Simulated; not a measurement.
# Li2Pt2H4O4, a composed functional: a self-consistent calculation at fixed positions

Program: an electronic-structure code (development build), plane waves with its own PAW datasets. The cell is a known structure type with other elements put in, then strained and with its atoms displaced. It was generated, and needn't be a real material.

## Input

Lengths are in Å, energies in eV and positions fractional. Keys for the starting density, mixing and convergence are left out.

```yaml
crystal:
  lattice:
    - [-0.001207, 5.315979, -0.008809]
    - [4.681258, -2.659052, -0.005244]
    - [2.064115, 0.009841, -6.207693]
  atoms:
    - { symbol: Li, position: [0.234011, 0.03532, 0.981449] }
    - { symbol: Li, position: [0.803002, 0.009709, 0.964845] }
    - { symbol: Pt, position: [0.794755, 0.583092, 0.750237] }
    - { symbol: Pt, position: [0.174025, 0.364431, 0.268265] }
    - { symbol: H, position: [0.657791, 0.6752, 0.617317] }
    - { symbol: H, position: [0.983528, 0.276809, 0.430689] }
    - { symbol: H, position: [0.315683, 0.334927, 0.409466] }
    - { symbol: H, position: [0.024579, 0.673239, 0.569163] }
    - { symbol: O, position: [0.910644, 0.856962, 0.844543] }
    - { symbol: O, position: [0.07276, 0.174192, 0.137356] }
    - { symbol: O, position: [0.661847, 0.284676, 0.843783] }
    - { symbol: O, position: [0.326034, 0.674179, 0.187315] }
kpoints:
  mp_grid: { grid: [4, 4, 3], shift: [0.5, 0.0, 0.5] }
magnetization:
  spin_polarized: false
scf:
  occupations: { method: fermi_dirac, width: 0.0906 }
  lower_state_search: "off"
hamiltonian:
  pseudopotentials: { kind: paw }
  xc: { exchange: r2scan, correlation: pbe }
basis:
  ecutwfc: 500
```

## Result

- Free energy: -27777.1361 eV per cell, -2314.7613 eV per atom (its zero depends on the PAW datasets)
- Energy extrapolated to zero smearing: -27777.0792 eV per cell
- Valence electrons: 70
- k-points at the start of the run: 24
- Spin: not polarised

Electrons near each atom are the smooth valence density's integral over a sphere (radii in Å: Li 1.40, Pt 1.40, H 0.66, O 0.95). The spheres may overlap, only waves up to 11 Å⁻¹ are summed, and the values aren't ionic charges.

| Atom | Electrons |
|---|---|
| Li 1 | 3.66 |
| Li 2 | 4.83 |
| Pt 3 | 21.05 |
| Pt 4 | 21.95 |
| H 5 | 1.09 |
| H 6 | 1.12 |
| H 7 | 1.26 |
| H 8 | 0.78 |
| O 9 | 6.25 |
| O 10 | 6.75 |
| O 11 | 7.08 |
| O 12 | 6.86 |

Long-wave Fourier components of the smooth valence density, as its integral over the cell times exp(-iG·r), in electrons:

| h k l | d, Å | Re | Im |
|---|---|---|---|
| 0 0 1 | 6.203 | 12.1 | 1.12 |
| 1 -1 0 | 4.564 | 13.4 | 1.86 |
| 1 0 0 | 4.558 | 16.4 | 1.13 |
| 0 1 0 | 4.439 | -15.5 | -5.00 |
| 0 1 1 | 4.316 | -8.41 | -1.24 |
| 1 0 1 | 4.003 | -34.4 | 0.00 |
| 1 -1 -1 | 3.995 | -33.3 | -0.24 |
| 1 -1 1 | 3.423 | 34.9 | -1.52 |
| 1 0 -1 | 3.413 | 36.0 | 3.91 |
| 0 1 -1 | 3.165 | 21.4 | -0.99 |
| 0 0 2 | 3.102 | -24.2 | 4.51 |
| 0 1 2 | 3.035 | 23.8 | 0.86 |
| 1 0 2 | 2.788 | -12.7 | -0.20 |
| 1 -1 -2 | 2.781 | -9.56 | -1.20 |

This state isn't known to be the ground state.
